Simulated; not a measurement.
# C3O3H, a composed functional: a self-consistent calculation at fixed positions

Program: an electronic-structure code (development build), plane waves with its own PAW datasets. The system is an isolated atom, molecule or cluster in a periodic box.

## Input

Lengths are in Å, energies in eV and positions fractional. Keys for the starting density, mixing and convergence are left out.

```yaml
crystal:
  lattice:
    - [10.275487, 0.0, 0.0]
    - [0.0, 10.216744, 0.0]
    - [0.0, 0.0, 9.100253]
  atoms:
    - { symbol: C, position: [0.567851575, 0.492145912, 0.39883033] }
    - { symbol: C, position: [0.440139722, 0.541244921, 0.454976302] }
    - { symbol: O, position: [0.342320596, 0.579423242, 0.490405399] }
    - { symbol: C, position: [0.616224252, 0.411641837, 0.511604864] }
    - { symbol: O, position: [0.656999338, 0.344288852, 0.613471081] }
    - { symbol: O, position: [0.652335016, 0.60274955, 0.386528919] }
    - { symbol: H, position: [0.657679404, 0.655711148, 0.481077158] }
kpoints:
  mp_grid: { grid: [1, 1, 1], shift: [0.0, 0.0, 0.0] }
magnetization:
  spin_polarized: true
scf:
  occupations: { method: fermi_dirac }
hamiltonian:
  pseudopotentials: { kind: paw }
  xc: { exchange: rpw86, correlation: lyp }
basis:
  ecutwfc: 420
```

## Result

- Free energy: -2494.6568 eV per cell, -356.3795 eV per atom (its zero depends on the PAW datasets)
- Energy extrapolated to zero smearing: -2494.6456 eV per cell
- Valence electrons: 31
- k-points at the start of the run: 1
- Spin: collinear
- Total spin moment of the cell: about -0.9 μB

Electrons near each atom are the smooth valence density's integral over a sphere (radii in Å: C 1.06, O 0.95, H 0.66). The spheres may overlap, only waves up to 11 Å⁻¹ are summed, and the values aren't ionic charges. The spin moments are the program's own, from other spheres that don't overlap.

| Atom | Electrons | Spin moment, μB |
|---|---|---|
| C 1 | 4.62 | 0.01 |
| C 2 | 5.15 | -0.05 |
| O 3 | 6.01 | -0.06 |
| C 4 | 4.79 | -0.09 |
| O 5 | 5.82 | -0.10 |
| O 6 | 5.88 | -0.04 |
| H 7 | 0.93 | 0.00 |

Long-wave Fourier components of the smooth valence density, as its integral over the cell times exp(-iG·r), in electrons:

| h k l | d, Å | Re | Im |
|---|---|---|---|
| 1 0 0 | 10.275 | -19.9 | 8.32 |
| 0 1 0 | 10.217 | -24.2 | 0.95 |
| 0 0 1 | 9.100 | -25.6 | -3.52 |
| 1 1 0 | 7.245 | 20.5 | -5.38 |
| 1 -1 0 | 7.245 | 11.4 | -4.43 |
| 1 0 1 | 6.813 | 16.7 | -2.27 |
| 1 0 -1 | 6.813 | 16.3 | -8.31 |
| 0 1 1 | 6.795 | 26.1 | 2.89 |
| 0 1 -1 | 6.795 | 14.2 | -5.40 |
| 1 1 1 | 5.668 | -21.6 | 4.53 |
| 1 1 -1 | 5.668 | -13.1 | 2.47 |
| 1 -1 1 | 5.668 | -6.93 | -5.35 |
| 1 -1 -1 | 5.668 | -11.7 | 9.80 |
| 2 0 0 | 5.138 | -1.69 | -9.31 |

This state isn't known to be the ground state.
